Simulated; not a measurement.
# Cl6Si2, r2SCAN: a self-consistent calculation at fixed positions

Program: an electronic-structure code (development build), plane waves with its own PAW datasets. The cell is a slab in vacuum. It was generated, and needn't be a real material.

## Input

Lengths are in Å, energies in eV and positions fractional. Keys for the starting density, mixing and convergence are left out.

```yaml
crystal:
  lattice:
    - [6.990114, 0.0, 0.0]
    - [-0.082541, -10.599759, 0.0]
    - [0.0, 0.0, 15.804799]
  atoms:
    - { symbol: Cl, position: [0.24173, 0.579705, 0.167977] }
    - { symbol: Cl, position: [0.757369, 0.250271, 0.033393] }
    - { symbol: Cl, position: [0.24508, 0.907862, 0.169908] }
    - { symbol: Cl, position: [0.746845, 0.916441, 0.031184] }
    - { symbol: Cl, position: [0.246186, 0.243339, 0.163227] }
    - { symbol: Cl, position: [0.752364, 0.580105, 0.034083] }
    - { symbol: Si, position: [0.249809, 0.414615, 0.097558] }
    - { symbol: Si, position: [0.737702, 0.085604, 0.097852] }
kpoints:
  mp_grid: { grid: [3, 2, 1], shift: [0.0, 0.5, 0.0] }
magnetization:
  spin_polarized: false
scf:
  occupations: { method: fermi_dirac, width: 0.0261 }
  lower_state_search: "off"
hamiltonian:
  pseudopotentials: { kind: paw }
  xc: r2scan
basis:
  ecutwfc: 500
```

## Result

- Free energy: -7780.1631 eV per cell, -972.5204 eV per atom (its zero depends on the PAW datasets)
- Energy extrapolated to zero smearing: -7780.1333 eV per cell
- Valence electrons: 50
- k-points at the start of the run: 3
- Spin: not polarised

Electrons near each atom are the smooth valence density's integral over a sphere (radii in Å: Cl 1.28, Si 1.40). The spheres may overlap, only waves up to 11 Å⁻¹ are summed, and the values aren't ionic charges.

| Atom | Electrons |
|---|---|
| Cl 1 | 6.21 |
| Cl 2 | 6.26 |
| Cl 3 | 5.97 |
| Cl 4 | 6.21 |
| Cl 5 | 6.22 |
| Cl 6 | 5.98 |
| Si 7 | 3.26 |
| Si 8 | 3.36 |

Long-wave Fourier components of the smooth valence density, as its integral over the cell times exp(-iG·r), in electrons:

| h k l | d, Å | Re | Im |
|---|---|---|---|
| 0 0 1 | 15.805 | 36.3 | -26.3 |
| 0 1 0 | 10.600 | -0.08 | -3.13 |
| 0 1 1 | 8.803 | -1.76 | -2.77 |
| 0 1 -1 | 8.803 | 1.34 | -2.67 |
| 0 0 2 | 7.902 | 9.89 | -29.9 |
| 1 0 0 | 6.990 | 0.68 | -0.01 |
| 1 0 1 | 6.393 | -11.6 | 8.18 |
| 1 0 -1 | 6.393 | 12.3 | 9.14 |
| 0 1 2 | 6.335 | -3.01 | -1.24 |
| 0 1 -2 | 6.335 | 2.38 | -1.61 |
| 1 -1 0 | 5.856 | -0.69 | 4.18 |
| 1 1 0 | 5.815 | -0.22 | 4.00 |
| 1 -1 1 | 5.492 | 1.79 | 3.95 |
| 1 -1 -1 | 5.492 | -2.38 | 2.88 |

This state isn't known to be the ground state.
